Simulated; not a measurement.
# Bi6ClEr, LDA: a self-consistent calculation at fixed positions

Program: an electronic-structure code (development build), plane waves with its own PAW datasets. The cell is a known structure type with other elements put in, then strained and with its atoms displaced. It was generated, and needn't be a real material.

## Input

Lengths are in Å, energies in eV and positions fractional. Keys for the starting density, mixing and convergence are left out.

```yaml
crystal:
  lattice:
    - [4.60921, -0.000163, -0.008402]
    - [-0.000163, 4.658791, 0.032705]
    - [-0.0199, 0.077462, 11.031317]
  atoms:
    - { symbol: Bi, position: [0.479272, 0.464672, 0.740589] }
    - { symbol: Bi, position: [0.462707, 0.490251, 0.284865] }
    - { symbol: Bi, position: [0.470756, 6.2e-05, 0.841849] }
    - { symbol: Bi, position: [0.004241, 0.474605, 0.846116] }
    - { symbol: Bi, position: [0.547962, 0.024423, 0.144847] }
    - { symbol: Bi, position: [0.974485, 0.500593, 0.147512] }
    - { symbol: Cl, position: [0.976676, 0.03068, 0.495812] }
    - { symbol: Er, position: [0.982495, 0.049632, 0.005462] }
kpoints:
  mp_grid: { grid: [4, 4, 2], shift: [0.5, 0.5, 0.0] }
magnetization:
  spin_polarized: false
scf:
  occupations: { method: fermi_dirac, width: 0.0117 }
  lower_state_search: "off"
hamiltonian:
  pseudopotentials: { kind: paw }
  xc: lda
basis:
  ecutwfc: 420
```

## Result

- Free energy: -85412.2041 eV per cell, -10676.5255 eV per atom (its zero depends on the PAW datasets)
- Energy extrapolated to zero smearing: -85412.1975 eV per cell
- Valence electrons: 119
- k-points at the start of the run: 16
- Spin: not polarised

Electrons near each atom are the smooth valence density's integral over a sphere (radii in Å: Bi 1.40, Cl 1.28, Er 1.40). The spheres may overlap, only waves up to 11 Å⁻¹ are summed, and the values aren't ionic charges.

| Atom | Electrons |
|---|---|
| Bi 1 | 13.42 |
| Bi 2 | 13.00 |
| Bi 3 | 13.34 |
| Bi 4 | 13.36 |
| Bi 5 | 13.27 |
| Bi 6 | 13.26 |
| Cl 7 | 6.05 |
| Er 8 | 20.75 |

Long-wave Fourier components of the smooth valence density, as its integral over the cell times exp(-iG·r), in electrons:

| h k l | d, Å | Re | Im |
|---|---|---|---|
| 0 0 1 | 11.030 | 43.4 | 0.43 |
| 0 0 2 | 5.515 | -13.3 | 1.69 |
| 0 1 0 | 4.658 | 0.76 | -13.2 |
| 1 0 0 | 4.609 | 2.24 | 1.56 |
| 0 1 1 | 4.313 | 16.1 | -6.41 |
| 0 1 -1 | 4.270 | 12.9 | -5.87 |
| 1 0 -1 | 4.258 | 10.9 | 5.12 |
| 1 0 1 | 4.247 | 20.4 | 1.98 |
| 0 0 3 | 3.677 | -17.3 | -7.24 |
| 0 1 2 | 3.584 | 36.8 | -6.18 |
| 1 0 -2 | 3.543 | 30.8 | 8.73 |
| 0 1 -2 | 3.534 | 36.9 | 1.25 |
| 1 0 2 | 3.530 | 44.2 | 1.78 |
| 1 -1 0 | 3.276 | 0.75 | 8.28 |

This state isn't known to be the ground state.
